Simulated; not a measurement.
# Ru2Sb2Se2, PBE +U: a self-consistent calculation at fixed positions

Program: an electronic-structure code (development build), plane waves with its own PAW datasets. The cell is a known structure type with other elements put in, at an estimated volume. It was generated, and needn't be a real material.

## Input

Lengths are in Å, energies in eV and positions fractional. Keys for the starting density, mixing and convergence are left out.

```yaml
crystal:
  lattice:
    - [5.1423, 0.0, 0.0]
    - [0.0, 6.175403, 0.0]
    - [0.0, 0.0, 3.807392]
  atoms:
    - { symbol: Ru, position: [0.2806, 0.0, 0.0], spin: 2.0 }
    - { symbol: Ru, position: [0.7194, 0.5, 0.5], spin: 2.0 }
    - { symbol: Sb, position: [0.0412, 0.374, 0.0], spin: 0.0 }
    - { symbol: Sb, position: [0.9588, 0.874, 0.5], spin: 0.0 }
    - { symbol: Se, position: [0.454, 0.6337, 0.0], spin: 0.0 }
    - { symbol: Se, position: [0.546, 0.1337, 0.5], spin: 0.0 }
kpoints:
  mp_grid: { grid: [4, 3, 5], shift: [0.0, 0.0, 0.0] }
magnetization:
  spin_polarized: true
scf:
  occupations: { method: gaussian, width: 0.2697 }
hamiltonian:
  pseudopotentials: { kind: paw }
  xc: pbe
  hubbard:
    projectors: all-electron-ortho-atomic
    sites: [{ species: Ru, l: d, u_eff: 3.54 }]
    double_counting: amf
basis:
  ecutwfc: 420
```

## Result

- Free energy: -35666.5839 eV per cell, -5944.4307 eV per atom (its zero depends on the PAW datasets)
- Energy extrapolated to zero smearing: -35666.5473 eV per cell
- Valence electrons: 94
- k-points at the start of the run: 31 (the crystal's symmetry wasn't imposed)
- Spin: collinear
- Total spin moment of the cell: about 0.8 μB

Electrons near each atom are the smooth valence density's integral over a sphere (radii in Å: Ru 1.40, Sb 1.40, Se 1.40). The spheres may overlap, only waves up to 11 Å⁻¹ are summed, and the values aren't ionic charges. The spin moments are the program's own, from other spheres that don't overlap.

| Atom | Electrons | Spin moment, μB |
|---|---|---|
| Ru 1 | 15.34 | 0.49 |
| Ru 2 | 15.38 | 0.03 |
| Sb 3 | 13.20 | 0.00 |
| Sb 4 | 13.21 | 0.04 |
| Se 5 | 15.26 | 0.00 |
| Se 6 | 15.27 | 0.03 |

Long-wave Fourier components of the smooth valence density, as the integral over the cell of the density times exp(-iG·r), in electrons:

| h k l | d, Å | Re | Im |
|---|---|---|---|
| 0 1 0 | 6.175 | -0.05 | 0.01 |
| 1 0 0 | 5.142 | -7.93 | 0.04 |
| 1 1 0 | 3.952 | 1.39 | -14.6 |
| 1 -1 0 | 3.952 | -1.35 | -14.6 |
| 0 1 1 | 3.241 | -7.67 | 3.52 |
| 0 1 -1 | 3.241 | -7.67 | 3.52 |
| 0 2 0 | 3.088 | 17.1 | -3.84 |
| 1 0 1 | 3.060 | 0.01 | -30.3 |
| 1 0 -1 | 3.060 | 0.01 | -30.3 |
| 1 1 1 | 2.742 | -1.37 | -25.8 |
| 1 1 -1 | 2.742 | -1.37 | -25.8 |
| 1 -1 1 | 2.742 | -1.37 | 25.8 |
| 1 -1 -1 | 2.742 | -1.37 | 25.8 |
| 1 2 0 | 2.647 | -1.30 | 34.2 |

This state isn't known to be the ground state.
